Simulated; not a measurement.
# Ta4S8Cr4, PBEsol: a self-consistent calculation at fixed positions

Program: an electronic-structure code (development build), plane waves with its own PAW datasets. The cell is a known structure type with other elements put in, at an estimated volume. It was generated, and needn't be a real material.

## Input

Lengths are in Å, energies in eV and positions fractional. Keys for the starting density, mixing and convergence are left out.

```yaml
crystal:
  lattice:
    - [1.54309907, 2.67272466, 16.28255406]
    - [-1.54309907, 2.67272466, 0.0]
    - [1.54309907, 2.67272466, -16.28255406]
  atoms:
    - { symbol: Ta, position: [0.29165, 0.3334, 0.04165] }
    - { symbol: Ta, position: [0.79165, 0.3334, 0.54165] }
    - { symbol: Ta, position: [0.2083, 0.6667, 0.4583] }
    - { symbol: Ta, position: [0.7083, 0.6667, 0.9583] }
    - { symbol: S, position: [0.08, 0.0, 0.92] }
    - { symbol: S, position: [0.58, 0.0, 0.42] }
    - { symbol: S, position: [0.33, 0.0, 0.67] }
    - { symbol: S, position: [0.83, 0.0, 0.17] }
    - { symbol: S, position: [0.17, 0.0, 0.83] }
    - { symbol: S, position: [0.67, 0.0, 0.33] }
    - { symbol: S, position: [0.42, 0.0, 0.58] }
    - { symbol: S, position: [0.92, 0.0, 0.08] }
    - { symbol: Cr, position: [0.0, 0.0, 0.0] }
    - { symbol: Cr, position: [0.5, 0.0, 0.5] }
    - { symbol: Cr, position: [0.25, 0.0, 0.75] }
    - { symbol: Cr, position: [0.75, 0.0, 0.25] }
kpoints:
  mp_grid: { grid: [4, 7, 4], shift: [0.0, 0.0, 0.0] }
magnetization:
  spin_polarized: false
scf:
  occupations: { method: fermi_dirac, width: 0.0979 }
hamiltonian:
  pseudopotentials: { kind: paw }
  xc: pbesol
basis:
  ecutwfc: 420
```

## Result

- Free energy: -59701.5490 eV per cell, -3731.3468 eV per atom (its zero depends on the PAW datasets)
- Energy extrapolated to zero smearing: -59701.2614 eV per cell
- Valence electrons: 156
- k-points at the start of the run: 37
- Spin: not polarised

Electrons near each atom are the smooth valence density's integral over a sphere (radii in Å: Ta 1.40, S 1.32, Cr 1.40). The spheres may overlap, only waves up to 11 Å⁻¹ are summed, and the values aren't ionic charges.

| Atom | Electrons |
|---|---|
| Ta 1 | 12.18 |
| Ta 2 | 12.18 |
| Ta 3 | 12.18 |
| Ta 4 | 12.18 |
| S 5 | 5.82 |
| S 6 | 5.82 |
| S 7 | 5.82 |
| S 8 | 5.82 |
| S 9 | 5.82 |
| S 10 | 5.82 |
| S 11 | 5.82 |
| S 12 | 5.82 |
| Cr 13 | 12.80 |
| Cr 14 | 12.80 |
| Cr 15 | 12.80 |
| Cr 16 | 12.80 |

Long-wave Fourier components of the smooth valence density, as its integral over the cell times exp(-iG·r), in electrons:

| h k l | d, Å | Re | Im |
|---|---|---|---|
| 2 0 -2 | 8.141 | -12.7 | 0.00 |
| 4 0 -4 | 4.071 | 59.7 | 0.00 |
| 6 0 -6 | 2.714 | 28.4 | 0.00 |
| 0 1 0 | 2.673 | 39.3 | 0.00 |
| 1 0 1 | 2.673 | 39.3 | 0.00 |
| 1 1 1 | 2.673 | 39.3 | 0.00 |
| 0 0 2 | 2.637 | 19.5 | 0.01 |
| 1 1 -1 | 2.637 | -19.5 | 0.01 |
| 2 0 0 | 2.637 | -19.5 | -0.01 |
| 1 -1 -1 | 2.637 | 19.5 | 0.01 |
| 0 1 2 | 2.637 | -19.6 | 0.00 |
| 2 1 0 | 2.637 | 19.6 | 0.00 |
| 1 0 -3 | 2.539 | 37.0 | 0.00 |
| 2 1 -2 | 2.539 | 37.0 | 0.00 |

This state isn't known to be the ground state.
